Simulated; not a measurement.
# Nb2S2C, r2SCAN with spin-orbit coupling: a self-consistent calculation at fixed positions

Program: an electronic-structure code (development build), plane waves with its own PAW datasets. The cell is strained, with displaced atoms. It was generated, and needn't be a real material.

## Input

Lengths are in Å, energies in eV and positions fractional. Keys for the starting density, mixing and convergence are left out.

```yaml
crystal:
  lattice:
    - [3.237662, -0.054015, -0.030178]
    - [-1.66561, 2.880608, 0.081826]
    - [-0.078902, 0.201481, 8.485292]
  atoms:
    - { symbol: Nb, position: [0.350072, 0.708753, 0.140929], spin: 1, spin_axis: [-0.0093, 0.02374, 0.99968] }
    - { symbol: Nb, position: [0.653923, 0.321146, 0.855392], spin: 1, spin_axis: [-0.0093, 0.02374, 0.99968] }
    - { symbol: S, position: [0.348767, 0.66147, 0.66926] }
    - { symbol: S, position: [0.681732, 0.343631, 0.332522] }
    - { symbol: C, position: [0.985711, 0.977782, 0.000826] }
kpoints:
  mp_grid: { grid: [6, 6, 2], shift: [0.0, 0.0, 0.0] }
magnetization:
  noncollinear: true
  spin_orbit: true
scf:
  occupations: { method: cold, width: 0.0137 }
hamiltonian:
  pseudopotentials: { kind: paw_fr }
  xc: r2scan
basis:
  ecutwfc: 500
```

## Result

- Free energy: -11184.0239 eV per cell, -2236.8048 eV per atom (its zero depends on the PAW datasets)
- Energy extrapolated to zero smearing: -11184.0239 eV per cell
- Valence electrons: 42
- k-points at the start of the run: 72
- Spin: spinor wavefunctions, with every site's spin moment under 0.01 μB

Electrons near each atom are the smooth valence density's integral over a sphere (radii in Å: Nb 1.40, S 1.32, C 1.06). The spheres may overlap, only waves up to 11 Å⁻¹ are summed, and the values aren't ionic charges.

| Atom | Electrons |
|---|---|
| Nb 1 | 11.62 |
| Nb 2 | 11.59 |
| S 3 | 5.49 |
| S 4 | 5.44 |
| C 5 | 4.03 |

Long-wave Fourier components of the smooth valence density, as the integral over the cell of the density times exp(-iG·r), in electrons:

| h k l | d, Å | Re | Im |
|---|---|---|---|
| 0 0 1 | 8.477 | 13.1 | 0.18 |
| 0 0 2 | 4.239 | -4.99 | -0.08 |
| 1 -1 0 | 2.854 | -7.12 | -0.52 |
| 0 1 0 | 2.850 | -4.71 | 0.78 |
| 0 0 3 | 2.826 | -4.32 | -0.51 |
| 1 0 0 | 2.776 | -7.21 | 0.51 |
| 0 1 1 | 2.740 | 6.35 | -0.20 |
| 1 -1 -1 | 2.737 | -5.44 | -1.29 |
| 1 -1 1 | 2.674 | 3.10 | 0.42 |
| 0 1 -1 | 2.664 | -4.77 | 1.45 |
| 1 0 1 | 2.644 | -5.38 | -0.23 |
| 1 0 -1 | 2.632 | 3.09 | 0.33 |
| 0 1 2 | 2.418 | 15.3 | -0.58 |
| 1 -1 -2 | 2.411 | -6.71 | -0.39 |

This state isn't known to be the ground state.
